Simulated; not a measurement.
# S3SeGaInCd, r2SCAN: a self-consistent calculation at fixed positions

Program: an electronic-structure code (development build), plane waves with its own PAW datasets. The cell is a crystal's, with a point defect. It was generated, and needn't be a real material.

## Input

Lengths are in Å, energies in eV and positions fractional. Keys for the starting density, mixing and convergence are left out.

```yaml
crystal:
  lattice:
    - [4.025761, 0.0068, 0.02731]
    - [-2.006992, 3.483773, 0.007845]
    - [0.088768, 0.080694, 13.207185]
  atoms:
    - { symbol: S, position: [0.920093, 0.917384, 0.340907] }
    - { symbol: Se, position: [0.28879, 0.606627, 0.093243] }
    - { symbol: Ga, position: [0.319523, 0.662726, 0.286821] }
    - { symbol: In, position: [0.371871, 0.654731, 0.811283] }
    - { symbol: Cd, position: [0.998124, 0.982635, 0.521724] }
    - { symbol: S, position: [0.658441, 0.334531, 0.930364] }
    - { symbol: S, position: [0.32776, 0.642485, 0.626697] }
kpoints:
  mp_grid: { grid: [5, 5, 2], shift: [0.5, 0.0, 0.5] }
magnetization:
  spin_polarized: false
scf:
  occupations: { method: fermi_dirac, width: 0.0583 }
  lower_state_search: "off"
hamiltonian:
  pseudopotentials: { kind: paw }
  xc: r2scan
total_charge: -1
basis:
  ecutwfc: 500
```

## Result

- Free energy: -25860.2835 eV per cell, -3694.3262 eV per atom (its zero depends on the PAW datasets)
- Energy extrapolated to zero smearing: -25860.2553 eV per cell
- Valence electrons: 81
- k-points at the start of the run: 25
- Spin: not polarised

Electrons near each atom are the smooth valence density's integral over a sphere (radii in Å: S 1.32, Se 1.40, Ga 1.40, In 1.40, Cd 1.40). The spheres may overlap, only waves up to 11 Å⁻¹ are summed, and the values aren't ionic charges.

| Atom | Electrons |
|---|---|
| S 1 | 5.48 |
| Se 2 | 14.83 |
| Ga 3 | 12.08 |
| In 4 | 11.38 |
| Cd 5 | 18.72 |
| S 6 | 5.12 |
| S 7 | 5.37 |

Long-wave Fourier components of the smooth valence density, as its integral over the cell times exp(-iG·r), in electrons:

| h k l | d, Å | Re | Im |
|---|---|---|---|
| 0 0 1 | 13.206 | -6.28 | -5.04 |
| 0 0 2 | 6.603 | 5.58 | -2.00 |
| 0 0 3 | 4.402 | -11.5 | 3.91 |
| 1 0 0 | 3.491 | 1.40 | -24.9 |
| 0 1 0 | 3.487 | -5.36 | 25.7 |
| 1 -1 0 | 3.482 | 3.10 | 25.8 |
| 1 0 1 | 3.390 | -27.0 | -8.33 |
| 0 1 1 | 3.382 | -17.8 | 3.24 |
| 1 -1 1 | 3.371 | -14.3 | 10.9 |
| 1 -1 -1 | 3.362 | -25.1 | 2.81 |
| 0 1 -1 | 3.361 | -30.0 | -3.03 |
| 1 0 -1 | 3.361 | -12.7 | -4.36 |
| 0 0 4 | 3.301 | 4.03 | -30.5 |
| 1 0 2 | 3.109 | 9.87 | 4.10 |

This state isn't known to be the ground state.
